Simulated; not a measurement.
# Au5Ca, PBE: a self-consistent calculation at fixed positions

Program: an electronic-structure code (development build), plane waves with its own PAW datasets. The cell matches entry 1510549 of the Crystallography Open Database, at 1.049 times its volume per atom.

## Input

Lengths are in Å, energies in eV and positions fractional. Keys for the starting density, mixing and convergence are left out.

```yaml
crystal:
  lattice:
    - [0.0, 3.935453, 3.935453]
    - [3.935453, 0.0, 3.935453]
    - [3.935453, 3.935453, 0.0]
  atoms:
    - { symbol: Au, position: [0.25, 0.25, 0.25] }
    - { symbol: Ca, position: [0.0, 0.0, 0.0] }
    - { symbol: Au, position: [0.625, 0.625, 0.625] }
    - { symbol: Au, position: [0.125, 0.625, 0.625] }
    - { symbol: Au, position: [0.625, 0.625, 0.125] }
    - { symbol: Au, position: [0.625, 0.125, 0.625] }
kpoints:
  mp_grid: { grid: [4, 4, 4], shift: [0.0, 0.0, 0.0] }
magnetization:
  spin_polarized: false
scf:
  occupations: { method: fermi_dirac }
  lower_state_search: "off"
hamiltonian:
  pseudopotentials: { kind: paw }
  xc: pbe
basis:
  ecutwfc: 420
```

## Result

- Free energy: -67565.8621 eV per cell, -11260.9770 eV per atom (its zero depends on the PAW datasets)
- Energy extrapolated to zero smearing: -67565.7972 eV per cell
- Valence electrons: 105
- k-points at the start of the run: 8
- Spin: not polarised

Electrons near each atom are the smooth valence density's integral over a sphere (radii in Å: Au 1.40, Ca 1.40). The spheres may overlap, only waves up to 11 Å⁻¹ are summed, and the values aren't ionic charges.

| Atom | Electrons |
|---|---|
| Au 1 | 17.65 |
| Ca 2 | 8.38 |
| Au 3 | 17.87 |
| Au 4 | 17.87 |
| Au 5 | 17.87 |
| Au 6 | 17.87 |

Long-wave Fourier components of the smooth valence density, as its integral over the cell times exp(-iG·r), in electrons:

| h k l | d, Å | Re | Im |
|---|---|---|---|
| 0 1 0 | 4.544 | -14.2 | 6.25 |
| 1 0 0 | 4.544 | -14.2 | 6.25 |
| 0 0 1 | 4.544 | -14.2 | 6.25 |
| 1 1 1 | 4.544 | -14.2 | -6.25 |
| 1 1 0 | 3.936 | -7.48 | 0.00 |
| 0 1 1 | 3.936 | -7.48 | 0.00 |
| 1 0 1 | 3.936 | -7.48 | 0.00 |
| 1 -1 0 | 2.783 | 16.1 | 0.00 |
| 0 1 -1 | 2.783 | 16.1 | 0.00 |
| 1 0 -1 | 2.783 | 16.1 | 0.00 |
| 1 2 1 | 2.783 | 16.1 | 0.00 |
| 2 1 1 | 2.783 | 16.1 | 0.00 |
| 1 1 2 | 2.783 | 16.1 | 0.00 |
| 0 2 1 | 2.373 | 17.3 | 22.0 |

This state isn't known to be the ground state.
